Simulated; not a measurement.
# F2AuAgCu, PBE: a self-consistent calculation at fixed positions

Program: an electronic-structure code (development build), plane waves with its own PAW datasets. The cell is a crystal's, with a point defect. It was generated, and needn't be a real material.

## Input

Lengths are in Å, energies in eV and positions fractional. Keys for the starting density, mixing and convergence are left out.

```yaml
crystal:
  lattice:
    - [2.823808, -0.013633, -0.057212]
    - [-0.017697, 3.746051, 0.050195]
    - [-0.126069, 0.085207, 6.175565]
  atoms:
    - { symbol: F, position: [0.508433, 0.493744, 0.776596] }
    - { symbol: Au, position: [0.515133, 0.988564, 0.533251] }
    - { symbol: Ag, position: [0.0205, 0.488862, 0.45701] }
    - { symbol: F, position: [0.022057, 0.962943, 0.23099] }
    - { symbol: Cu, position: [0.505607, 0.17919, 0.009494] }
kpoints:
  mp_grid: { grid: [6, 5, 3], shift: [0.5, 0.5, 0.5] }
magnetization:
  spin_polarized: false
scf:
  occupations: { method: fermi_dirac }
  lower_state_search: "off"
hamiltonian:
  pseudopotentials: { kind: paw }
  xc: pbe
basis:
  ecutwfc: 420
```

## Result

- Free energy: -28975.3288 eV per cell, -5795.0658 eV per atom (its zero depends on the PAW datasets)
- Energy extrapolated to zero smearing: -28975.3072 eV per cell
- Valence electrons: 71
- k-points at the start of the run: 45
- Spin: not polarised

Electrons near each atom are the smooth valence density's integral over a sphere (radii in Å: F 0.96, Au 1.40, Ag 1.40, Cu 1.40). The spheres may overlap, only waves up to 11 Å⁻¹ are summed, and the values aren't ionic charges.

| Atom | Electrons |
|---|---|
| F 1 | 6.72 |
| Au 2 | 18.41 |
| Ag 3 | 18.77 |
| F 4 | 6.73 |
| Cu 5 | 18.58 |

Long-wave Fourier components of the smooth valence density, as its integral over the cell times exp(-iG·r), in electrons:

| h k l | d, Å | Re | Im |
|---|---|---|---|
| 0 0 1 | 6.170 | -13.3 | -2.12 |
| 0 1 0 | 3.745 | 5.95 | -13.2 |
| 0 1 1 | 3.240 | 6.99 | -18.6 |
| 0 1 -1 | 3.164 | 6.46 | -8.03 |
| 0 0 2 | 3.085 | 26.1 | 0.56 |
| 1 0 0 | 2.822 | -13.2 | -0.43 |
| 1 0 -1 | 2.607 | -13.1 | 14.9 |
| 1 0 1 | 2.528 | -15.9 | -12.8 |
| 0 1 2 | 2.413 | 4.68 | -25.1 |
| 0 1 -2 | 2.350 | 5.44 | -0.24 |
| 1 -1 0 | 2.263 | -15.2 | -9.77 |
| 1 1 0 | 2.244 | -14.3 | 12.5 |
| 1 -1 -1 | 2.159 | 13.7 | -15.4 |
| 1 0 -2 | 2.126 | -12.1 | -6.31 |

This state isn't known to be the ground state.
